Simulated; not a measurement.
# Si12Zr6Cu8, PBE: a self-consistent calculation at fixed positions

Program: an electronic-structure code (development build), plane waves with its own PAW datasets. The cell is disordered. It was generated, and needn't be a real material.

## Input

Lengths are in Å, energies in eV and positions fractional. Keys for the starting density, mixing and convergence are left out.

```yaml
crystal:
  lattice:
    - [7.074512, -0.794015, 1.537352]
    - [-0.597451, 8.047317, -0.48202]
    - [0.591706, 0.408375, 7.210486]
  atoms:
    - { symbol: Si, position: [0.215451, 0.736526, 0.302824] }
    - { symbol: Si, position: [0.424882, 0.944337, 0.601427] }
    - { symbol: Si, position: [0.793224, 0.943879, 0.299175] }
    - { symbol: Si, position: [0.245132, 0.842945, 0.027394] }
    - { symbol: Zr, position: [0.76348, 0.935054, 0.684772] }
    - { symbol: Zr, position: [0.435772, 0.383172, 0.886907] }
    - { symbol: Si, position: [0.527045, 0.053168, 0.304702] }
    - { symbol: Si, position: [0.887335, 0.671346, 0.984277] }
    - { symbol: Si, position: [0.407216, 0.609576, 0.397036] }
    - { symbol: Si, position: [0.727226, 0.420094, 0.451167] }
    - { symbol: Si, position: [0.083043, 0.459357, 0.33065] }
    - { symbol: Si, position: [0.13704, 0.818559, 0.777885] }
    - { symbol: Si, position: [0.830732, 0.677701, 0.307935] }
    - { symbol: Si, position: [0.717102, 0.624372, 0.776274] }
    - { symbol: Cu, position: [0.135393, 0.548839, 0.019178] }
    - { symbol: Cu, position: [0.855239, 0.305875, 0.155503] }
    - { symbol: Cu, position: [0.026006, 0.612817, 0.598412] }
    - { symbol: Cu, position: [0.424803, 0.705014, 0.781418] }
    - { symbol: Cu, position: [0.127365, 0.970543, 0.445609] }
    - { symbol: Cu, position: [0.622951, 0.485599, 0.160238] }
    - { symbol: Cu, position: [0.177289, 0.106555, 0.735535] }
    - { symbol: Cu, position: [0.906203, 0.193262, 0.437251] }
    - { symbol: Zr, position: [0.323026, 0.288002, 0.4045] }
    - { symbol: Zr, position: [0.900814, 0.302624, 0.781118] }
    - { symbol: Zr, position: [0.576974, 0.802012, 0.085161] }
    - { symbol: Zr, position: [0.133767, 0.117579, 0.110456] }
kpoints:
  mp_grid: { grid: [3, 3, 3], shift: [0.0, 0.0, 0.5] }
magnetization:
  spin_polarized: false
scf:
  occupations: { method: gaussian, width: 0.0132 }
  lower_state_search: "off"
hamiltonian:
  pseudopotentials: { kind: paw }
  xc: pbe
basis:
  ecutwfc: 420
```

## Result

- Free energy: -85722.5961 eV per cell, -3297.0229 eV per atom (its zero depends on the PAW datasets)
- Energy extrapolated to zero smearing: -85722.5953 eV per cell
- Valence electrons: 272
- k-points at the start of the run: 14
- Spin: not polarised

Electrons near each atom are the smooth valence density's integral over a sphere (radii in Å: Si 1.40, Zr 1.40, Cu 1.40). The spheres may overlap, only waves up to 11 Å⁻¹ are summed, and the values aren't ionic charges.

| Atom | Electrons |
|---|---|
| Si 1 | 4.36 |
| Si 2 | 3.82 |
| Si 3 | 3.91 |
| Si 4 | 4.17 |
| Zr 5 | 10.27 |
| Zr 6 | 10.05 |
| Si 7 | 3.71 |
| Si 8 | 4.24 |
| Si 9 | 3.74 |
| Si 10 | 3.64 |
| Si 11 | 4.06 |
| Si 12 | 4.27 |
| Si 13 | 3.86 |
| Si 14 | 4.01 |
| Cu 15 | 19.01 |
| Cu 16 | 18.91 |
| Cu 17 | 19.14 |
| Cu 18 | 19.11 |
| Cu 19 | 18.90 |
| Cu 20 | 19.14 |
| Cu 21 | 18.90 |
| Cu 22 | 19.18 |
| Zr 23 | 10.34 |
| Zr 24 | 9.98 |
| Zr 25 | 10.54 |
| Zr 26 | 10.31 |

Long-wave Fourier components of the smooth valence density, as its integral over the cell times exp(-iG·r), in electrons:

| h k l | d, Å | Re | Im |
|---|---|---|---|
| 0 1 0 | 7.923 | -16.6 | -11.0 |
| 0 0 1 | 6.941 | -1.20 | -0.42 |
| 1 0 0 | 6.846 | 40.6 | -15.6 |
| 1 -1 0 | 5.778 | 1.46 | 13.9 |
| 1 0 1 | 5.772 | -4.11 | 2.28 |
| 0 1 1 | 5.351 | -66.0 | 19.2 |
| 0 1 -1 | 5.101 | -12.7 | -3.71 |
| 1 -1 1 | 4.976 | -16.4 | 15.8 |
| 1 1 0 | 4.736 | 28.4 | -47.0 |
| 1 1 1 | 4.406 | -13.4 | -20.6 |
| 1 0 -1 | 4.297 | -56.2 | 7.02 |
| 1 -1 -1 | 4.048 | 3.13 | 11.3 |
| 0 2 0 | 3.961 | 1.20 | -22.5 |
| 1 -2 0 | 3.768 | 39.1 | 15.8 |

This state isn't known to be the ground state.
